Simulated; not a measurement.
# Gd3Fe9, r2SCAN: a self-consistent calculation at fixed positions

Program: an electronic-structure code (development build), plane waves with its own PAW datasets. The cell is a known structure type with other elements put in, then strained and with its atoms displaced. It was generated, and needn't be a real material.

## Input

Lengths are in Å, energies in eV and positions fractional. Keys for the starting density, mixing and convergence are left out.

```yaml
crystal:
  lattice:
    - [2.569577, 4.439839, -0.033858]
    - [-2.589837, 4.451535, -0.021732]
    - [-0.012627, -3.015082, 8.236513]
  atoms:
    - { symbol: Gd, position: [0.152026, 0.143777, 0.43019] }
    - { symbol: Gd, position: [0.855103, 0.862877, 0.569679] }
    - { symbol: Fe, position: [0.58353, 0.078049, 0.244929] }
    - { symbol: Fe, position: [0.579196, 0.589915, 0.243854] }
    - { symbol: Fe, position: [0.084506, 0.576564, 0.248484] }
    - { symbol: Fe, position: [0.432598, 0.902643, 0.752446] }
    - { symbol: Fe, position: [0.907694, 0.425834, 0.754554] }
    - { symbol: Fe, position: [0.407076, 0.435725, 0.75097] }
    - { symbol: Fe, position: [0.338174, 0.329962, 0.002995] }
    - { symbol: Fe, position: [0.651303, 0.684429, 0.995695] }
    - { symbol: Gd, position: [0.986353, 0.003764, 6.8e-05] }
    - { symbol: Fe, position: [0.5017, 0.509801, 0.500559] }
kpoints:
  mp_grid: { grid: [4, 4, 3], shift: [0.0, 0.5, 0.0] }
magnetization:
  spin_polarized: false
scf:
  occupations: { method: gaussian, width: 0.2341 }
  lower_state_search: standard
hamiltonian:
  pseudopotentials: { kind: paw }
  xc: r2scan
basis:
  ecutwfc: 500
```

## Result

- Free energy: -68378.1022 eV per cell, -5698.1752 eV per atom (its zero depends on the PAW datasets)
- Energy extrapolated to zero smearing: -68377.5936 eV per cell
- Valence electrons: 198
- k-points at the start of the run: 24
- Spin: not polarised

Electrons near each atom are the smooth valence density's integral over a sphere (radii in Å: Gd 1.40, Fe 1.40). The spheres may overlap, only waves up to 11 Å⁻¹ are summed, and the values aren't ionic charges.

| Atom | Electrons |
|---|---|
| Gd 1 | 15.99 |
| Gd 2 | 16.00 |
| Fe 3 | 15.79 |
| Fe 4 | 15.78 |
| Fe 5 | 15.76 |
| Fe 6 | 15.83 |
| Fe 7 | 15.78 |
| Fe 8 | 15.78 |
| Fe 9 | 15.71 |
| Fe 10 | 15.79 |
| Gd 11 | 15.86 |
| Fe 12 | 15.80 |

Long-wave Fourier components of the smooth valence density, as the integral over the cell of the density times exp(-iG·r), in electrons:

| h k l | d, Å | Re | Im |
|---|---|---|---|
| 0 0 1 | 8.217 | 3.78 | 0.17 |
| 0 1 0 | 4.398 | -19.6 | 4.22 |
| 1 1 -1 | 4.384 | -20.5 | -0.67 |
| 1 0 0 | 4.375 | -23.1 | 1.24 |
| 0 1 -1 | 4.206 | -2.22 | 1.61 |
| 1 0 -1 | 4.202 | -5.44 | 1.63 |
| 1 1 0 | 4.165 | -7.06 | -0.58 |
| 0 0 2 | 4.109 | -9.79 | -0.67 |
| 1 1 -2 | 3.627 | 1.34 | 2.41 |
| 0 1 1 | 3.615 | 0.80 | -1.99 |
| 1 0 1 | 3.592 | -0.52 | 0.87 |
| 1 0 -2 | 3.322 | 2.48 | -1.23 |
| 0 1 -2 | 3.316 | 7.29 | -2.00 |
| 1 1 1 | 3.281 | 3.68 | 2.86 |

This state isn't known to be the ground state. Spin polarisation was switched off, and a magnetic state may lie much lower.
